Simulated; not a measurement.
# N2Ti2Br2, LDA with spin-orbit coupling: a self-consistent calculation at fixed positions

Program: an electronic-structure code (development build), plane waves with its own PAW datasets. The cell is a known structure type with other elements put in, at an estimated volume. It was generated, and needn't be a real material.

## Input

Lengths are in Å, energies in eV and positions fractional. Keys for the starting density, mixing and convergence are left out.

```yaml
crystal:
  lattice:
    - [3.72707379, 0.0, 0.0]
    - [0.0, 3.32419836, 0.0]
    - [0.0, 0.0, 8.46890395]
  atoms:
    - { symbol: "N", position: [0.0, 0.0, 0.97] }
    - { symbol: "N", position: [0.5, 0.5, 0.03] }
    - { symbol: Ti, position: [0.0, 0.5, 0.08], spin: 1, spin_axis: [0.0, 0.0, 1.0] }
    - { symbol: Ti, position: [0.5, 0.0, 0.92], spin: 1, spin_axis: [0.0, 0.0, 1.0] }
    - { symbol: Br, position: [0.0, 0.0, 0.315] }
    - { symbol: Br, position: [0.5, 0.5, 0.685] }
kpoints:
  mp_grid: { grid: [5, 5, 2], shift: [0.5, 0.0, 0.5] }
magnetization:
  noncollinear: true
  spin_orbit: true
scf:
  occupations: { method: fermi_dirac }
hamiltonian:
  pseudopotentials: { kind: paw_fr }
  xc: lda
basis:
  ecutwfc: 420
```

## Result

- Free energy: -11045.3577 eV per cell, -1840.8930 eV per atom (its zero depends on the PAW datasets)
- Energy extrapolated to zero smearing: -11045.3561 eV per cell
- Valence electrons: 48
- k-points at the start of the run: 9
- Spin: spinor wavefunctions, with every site's spin moment under 0.01 μB

Electrons near each atom are the smooth valence density's integral over a sphere (radii in Å: N 1.02, Ti 1.40, Br 1.40). The spheres may overlap, only waves up to 11 Å⁻¹ are summed, and the values aren't ionic charges.

| Atom | Electrons |
|---|---|
| N 1 | 5.18 |
| N 2 | 5.18 |
| Ti 3 | 12.20 |
| Ti 4 | 12.20 |
| Br 5 | 6.09 |
| Br 6 | 6.09 |

Long-wave Fourier components of the smooth valence density, as its integral over the cell times exp(-iG·r), in electrons:

| h k l | d, Å | Re | Im |
|---|---|---|---|
| 0 0 1 | 8.469 | 23.7 | 0.00 |
| 0 0 2 | 4.234 | 11.2 | 0.00 |
| 1 0 1 | 3.411 | 0.00 | -12.6 |
| 1 0 -1 | 3.411 | 0.00 | 12.6 |
| 0 1 1 | 3.094 | 0.00 | 2.85 |
| 0 1 -1 | 3.094 | 0.00 | -2.85 |
| 0 0 3 | 2.823 | 11.3 | 0.00 |
| 1 0 2 | 2.798 | 0.00 | -5.67 |
| 1 0 -2 | 2.798 | 0.00 | 5.67 |
| 0 1 2 | 2.615 | 0.00 | 16.2 |
| 0 1 -2 | 2.615 | 0.00 | -16.2 |
| 1 1 0 | 2.481 | -2.77 | 0.00 |
| 1 -1 0 | 2.481 | -2.77 | 0.00 |
| 1 1 1 | 2.381 | -6.13 | 0.00 |

This state isn't known to be the ground state.
